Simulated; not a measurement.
# O3Sn2Cs2, PBE: a self-consistent calculation at fixed positions

Program: an electronic-structure code (development build), plane waves with its own PAW datasets. The cell is a known structure type with other elements put in, at an estimated volume. It was generated, and needn't be a real material.

## Input

Lengths are in Å, energies in eV and positions fractional. Keys for the starting density, mixing and convergence are left out.

```yaml
crystal:
  lattice:
    - [3.047763, 5.27888, 0.0]
    - [-3.047763, 5.27888, 0.0]
    - [0.0, -3.51925, 5.041549]
  atoms:
    - { symbol: O, position: [0.0, 0.0, 0.5] }
    - { symbol: O, position: [0.5, 0.0, 0.5] }
    - { symbol: O, position: [0.0, 0.5, 0.5] }
    - { symbol: Sn, position: [0.2351, 0.2351, 0.7053] }
    - { symbol: Sn, position: [0.7649, 0.7649, 0.2947] }
    - { symbol: Cs, position: [0.0, 0.0, 0.0] }
    - { symbol: Cs, position: [0.5, 0.5, 0.5] }
kpoints:
  mp_grid: { grid: [4, 4, 4], shift: [0.0, 0.0, 0.5] }
magnetization:
  spin_polarized: false
scf:
  occupations: { method: gaussian, width: 0.0518 }
  lower_state_search: "off"
hamiltonian:
  pseudopotentials: { kind: paw }
  xc: pbe
basis:
  ecutwfc: 420
```

## Result

- Free energy: -25094.1947 eV per cell, -3584.8850 eV per atom (its zero depends on the PAW datasets)
- Energy extrapolated to zero smearing: -25094.1947 eV per cell
- Valence electrons: 64
- k-points at the start of the run: 10
- Spin: not polarised

Electrons near each atom are the smooth valence density's integral over a sphere (radii in Å: O 0.95, Sn 1.40, Cs 1.40). The spheres may overlap, only waves up to 11 Å⁻¹ are summed, and the values aren't ionic charges.

| Atom | Electrons |
|---|---|
| O 1 | 5.71 |
| O 2 | 5.71 |
| O 3 | 5.71 |
| Sn 4 | 12.51 |
| Sn 5 | 12.51 |
| Cs 6 | 6.73 |
| Cs 7 | 6.74 |

Long-wave Fourier components of the smooth valence density, as the integral over the cell of the density times exp(-iG·r), in electrons:

| h k l | d, Å | Re | Im |
|---|---|---|---|
| 0 0 1 | 5.042 | -22.7 | 0.00 |
| 1 0 0 | 4.984 | 7.56 | 0.00 |
| 1 1 -1 | 4.984 | 7.56 | 0.00 |
| 0 1 0 | 4.984 | 7.56 | 0.00 |
| 0 1 -1 | 4.329 | -15.5 | 0.00 |
| 1 0 -1 | 4.329 | -15.5 | 0.00 |
| 1 1 0 | 4.329 | -15.5 | 0.00 |
| 0 1 1 | 3.074 | 17.1 | 0.00 |
| 1 0 1 | 3.074 | 17.1 | 0.00 |
| 1 1 -2 | 3.074 | 17.1 | 0.00 |
| 1 -1 0 | 3.048 | 18.1 | 0.00 |
| 2 1 -1 | 3.048 | 18.1 | 0.00 |
| 1 2 -1 | 3.048 | 18.1 | 0.00 |
| 0 1 -2 | 2.625 | 10.1 | 0.00 |

This state isn't known to be the ground state.
